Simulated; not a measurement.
# Pd2Ga4Zr2, BLYP: a self-consistent calculation at fixed positions

Program: an electronic-structure code (development build), plane waves with its own PAW datasets. The cell is a known structure type with other elements put in, then strained and with its atoms displaced. It was generated, and needn't be a real material.

## Input

Lengths are in Å, energies in eV and positions fractional. Keys for the starting density, mixing and convergence are left out.

```yaml
crystal:
  lattice:
    - [4.037796, 0.045176, -0.070241]
    - [1.967129, -5.059267, -0.012316]
    - [0.106055, 0.030046, -6.366011]
  atoms:
    - { symbol: Pd, position: [0.81661, 0.391223, 0.747933] }
    - { symbol: Pd, position: [0.197607, 0.584664, 0.241785] }
    - { symbol: Ga, position: [0.375857, 0.252616, 0.931771] }
    - { symbol: Ga, position: [0.621475, 0.728498, 0.441524] }
    - { symbol: Ga, position: [0.641241, 0.747145, 0.0637] }
    - { symbol: Ga, position: [0.385201, 0.261029, 0.567171] }
    - { symbol: Zr, position: [0.084658, 0.829546, 0.756666] }
    - { symbol: Zr, position: [0.93142, 0.161947, 0.243896] }
kpoints:
  mp_grid: { grid: [5, 4, 3], shift: [0.5, 0.0, 0.5] }
magnetization:
  spin_polarized: false
scf:
  occupations: { method: gaussian, width: 0.1066 }
  lower_state_search: "off"
hamiltonian:
  pseudopotentials: { kind: paw }
  xc: blyp
basis:
  ecutwfc: 420
```

## Result

- Free energy: -37542.3653 eV per cell, -4692.7957 eV per atom (its zero depends on the PAW datasets)
- Energy extrapolated to zero smearing: -37542.3496 eV per cell
- Valence electrons: 112
- k-points at the start of the run: 31
- Spin: not polarised

Electrons near each atom are the smooth valence density's integral over a sphere (radii in Å: Pd 1.40, Ga 1.40, Zr 1.40). The spheres may overlap, only waves up to 11 Å⁻¹ are summed, and the values aren't ionic charges.

| Atom | Electrons |
|---|---|
| Pd 1 | 17.76 |
| Pd 2 | 17.72 |
| Ga 3 | 12.54 |
| Ga 4 | 12.40 |
| Ga 5 | 12.47 |
| Ga 6 | 12.50 |
| Zr 7 | 10.04 |
| Zr 8 | 10.00 |

Long-wave Fourier components of the smooth valence density, as its integral over the cell times exp(-iG·r), in electrons:

| h k l | d, Å | Re | Im |
|---|---|---|---|
| 0 0 1 | 6.363 | 1.26 | 0.92 |
| 0 1 0 | 5.081 | -18.6 | -1.73 |
| 0 1 -1 | 3.987 | -17.3 | -0.57 |
| 0 1 1 | 3.954 | 20.2 | 1.53 |
| 1 0 0 | 3.778 | -5.60 | -0.07 |
| 1 1 0 | 3.724 | -8.18 | 0.54 |
| 1 0 1 | 3.300 | -4.74 | -0.68 |
| 1 1 1 | 3.254 | 4.51 | 2.35 |
| 1 0 -1 | 3.200 | 8.36 | -0.29 |
| 0 0 2 | 3.182 | -10.9 | -1.90 |
| 1 1 -1 | 3.175 | -7.75 | 1.00 |
| 0 1 -2 | 2.707 | 10.7 | 1.38 |
| 0 1 2 | 2.686 | 11.0 | 3.03 |
| 1 -1 0 | 2.622 | 8.66 | 0.66 |

This state isn't known to be the ground state.
